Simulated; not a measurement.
# Ti4Al4, r2SCAN: a self-consistent calculation at fixed positions

Program: an electronic-structure code (development build), plane waves with its own PAW datasets. The cell is strained, with displaced atoms. It was generated, and needn't be a real material.

## Input

Lengths are in Å, energies in eV and positions fractional. Keys for the starting density, mixing and convergence are left out.

```yaml
crystal:
  lattice:
    - [5.788287, 2.872834, 0.150761]
    - [0.069938, 5.605793, 0.046459]
    - [0.091224, 0.033233, 4.14337]
  atoms:
    - { symbol: Ti, position: [0.031104, 0.009012, 0.998533] }
    - { symbol: Ti, position: [0.977303, 0.570158, 0.038633] }
    - { symbol: Ti, position: [0.493083, 0.305225, 0.943969] }
    - { symbol: Ti, position: [0.477523, 0.776596, 0.024713] }
    - { symbol: Al, position: [0.236723, 0.150483, 0.469348] }
    - { symbol: Al, position: [0.270104, 0.653563, 0.518411] }
    - { symbol: Al, position: [0.74969, 0.348755, 0.546554] }
    - { symbol: Al, position: [0.756758, 0.789066, 0.524746] }
kpoints:
  mp_grid: { grid: [3, 4, 4], shift: [0.0, 0.0, 0.5] }
magnetization:
  spin_polarized: false
scf:
  occupations: { method: fermi_dirac }
  lower_state_search: "off"
hamiltonian:
  pseudopotentials: { kind: paw }
  xc: r2scan
basis:
  ecutwfc: 500
```

## Result

- Free energy: -12179.6244 eV per cell, -1522.4531 eV per atom (its zero depends on the PAW datasets)
- Energy extrapolated to zero smearing: -12179.5169 eV per cell
- Valence electrons: 60
- k-points at the start of the run: 24
- Spin: not polarised

Electrons near each atom are the smooth valence density's integral over a sphere (radii in Å: Ti 1.40, Al 1.40). The spheres may overlap, only waves up to 11 Å⁻¹ are summed, and the values aren't ionic charges.

| Atom | Electrons |
|---|---|
| Ti 1 | 10.97 |
| Ti 2 | 10.99 |
| Ti 3 | 10.95 |
| Ti 4 | 11.08 |
| Al 5 | 2.23 |
| Al 6 | 2.36 |
| Al 7 | 2.35 |
| Al 8 | 2.35 |

Long-wave Fourier components of the smooth valence density, as its integral over the cell times exp(-iG·r), in electrons:

| h k l | d, Å | Re | Im |
|---|---|---|---|
| 1 0 0 | 5.748 | -0.20 | -2.40 |
| 1 1 0 | 5.086 | 2.82 | -0.89 |
| 0 1 0 | 4.990 | -1.35 | 4.45 |
| 0 0 1 | 4.140 | 30.2 | 0.15 |
| 1 0 1 | 3.431 | -0.03 | -5.39 |
| 1 0 -1 | 3.292 | 0.38 | 1.54 |
| 1 1 1 | 3.265 | -0.93 | 2.90 |
| 2 1 0 | 3.199 | -3.71 | -2.26 |
| 0 1 -1 | 3.195 | -4.44 | 2.98 |
| 0 1 1 | 3.178 | 4.35 | 3.74 |
| 1 1 -1 | 3.159 | 5.47 | -3.11 |
| 1 -1 0 | 3.128 | 2.00 | -5.22 |
| 2 0 0 | 2.874 | 25.1 | 1.96 |
| 1 2 0 | 2.802 | 22.4 | -12.4 |

This state isn't known to be the ground state.
